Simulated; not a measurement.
# NaCoZr2F11, RPBE: a self-consistent calculation at fixed positions

Program: an electronic-structure code (development build), plane waves with its own PAW datasets. The cell is strained, with displaced atoms. It was generated, and needn't be a real material.

## Input

Lengths are in Å, energies in eV and positions fractional. Keys for the starting density, mixing and convergence are left out.

```yaml
crystal:
  lattice:
    - [4.415726, 3.281313, 0.051741]
    - [4.488222, -3.379097, 0.027086]
    - [3.30714, -0.062476, -6.735167]
  atoms:
    - { symbol: Na, position: [0.002543, 0.991607, 0.998725] }
    - { symbol: Co, position: [0.006261, 0.998449, 0.493013] }
    - { symbol: Zr, position: [0.504116, 0.502819, 0.767369] }
    - { symbol: Zr, position: [0.490323, 0.505529, 0.236059] }
    - { symbol: F, position: [0.50738, 0.505425, 0.494283] }
    - { symbol: F, position: [0.321224, 0.670467, 0.000333] }
    - { symbol: F, position: [0.666952, 0.332705, 0.000156] }
    - { symbol: F, position: [0.252905, 0.251346, 0.345485] }
    - { symbol: F, position: [0.75968, 0.746053, 0.646126] }
    - { symbol: F, position: [0.273704, 0.270107, 0.889941] }
    - { symbol: F, position: [0.730168, 0.736494, 0.103499] }
    - { symbol: F, position: [0.222925, 0.811725, 0.691071] }
    - { symbol: F, position: [0.177939, 0.765231, 0.31799] }
    - { symbol: F, position: [0.77409, 0.189869, 0.313604] }
    - { symbol: F, position: [0.81799, 0.213102, 0.688118] }
kpoints:
  mp_grid: { grid: [4, 4, 3], shift: [0.5, 0.0, 0.5] }
magnetization:
  spin_polarized: false
scf:
  occupations: { method: fermi_dirac, width: 0.0191 }
  lower_state_search: "off"
hamiltonian:
  pseudopotentials: { kind: paw }
  xc: rpbe
basis:
  ecutwfc: 420
```

## Result

- Free energy: -23931.6492 eV per cell, -1595.4433 eV per atom (its zero depends on the PAW datasets)
- Energy extrapolated to zero smearing: -23931.6353 eV per cell
- Valence electrons: 127
- k-points at the start of the run: 24
- Spin: not polarised

Electrons near each atom are the smooth valence density's integral over a sphere (radii in Å: Na 1.40, Co 1.39, Zr 1.40, F 0.96). The spheres may overlap, only waves up to 11 Å⁻¹ are summed, and the values aren't ionic charges.

| Atom | Electrons |
|---|---|
| Na 1 | 8.48 |
| Co 2 | 16.63 |
| Zr 3 | 10.75 |
| Zr 4 | 10.81 |
| F 5 | 6.84 |
| F 6 | 6.82 |
| F 7 | 6.82 |
| F 8 | 6.77 |
| F 9 | 6.76 |
| F 10 | 6.80 |
| F 11 | 6.79 |
| F 12 | 6.76 |
| F 13 | 6.78 |
| F 14 | 6.76 |
| F 15 | 6.75 |

Long-wave Fourier components of the smooth valence density, as its integral over the cell times exp(-iG·r), in electrons:

| h k l | d, Å | Re | Im |
|---|---|---|---|
| 0 0 1 | 6.764 | -6.51 | -0.70 |
| 0 1 0 | 5.167 | -2.27 | 1.43 |
| 1 0 0 | 5.084 | -1.15 | -0.79 |
| 0 1 1 | 4.820 | -13.8 | 0.28 |
| 1 0 1 | 4.717 | -14.7 | -0.20 |
| 1 1 1 | 4.382 | -6.20 | 0.74 |
| 1 1 0 | 4.013 | 54.2 | 1.37 |
| 0 1 -1 | 3.637 | -9.26 | -0.33 |
| 1 0 -1 | 3.624 | -9.54 | -0.17 |
| 1 1 2 | 3.415 | 3.14 | 1.62 |
| 0 0 2 | 3.382 | 7.29 | 2.39 |
| 1 -1 0 | 3.329 | 35.9 | -0.96 |
| 0 1 2 | 3.291 | 37.6 | 1.47 |
| 1 0 2 | 3.246 | 37.4 | 0.76 |

This state isn't known to be the ground state.
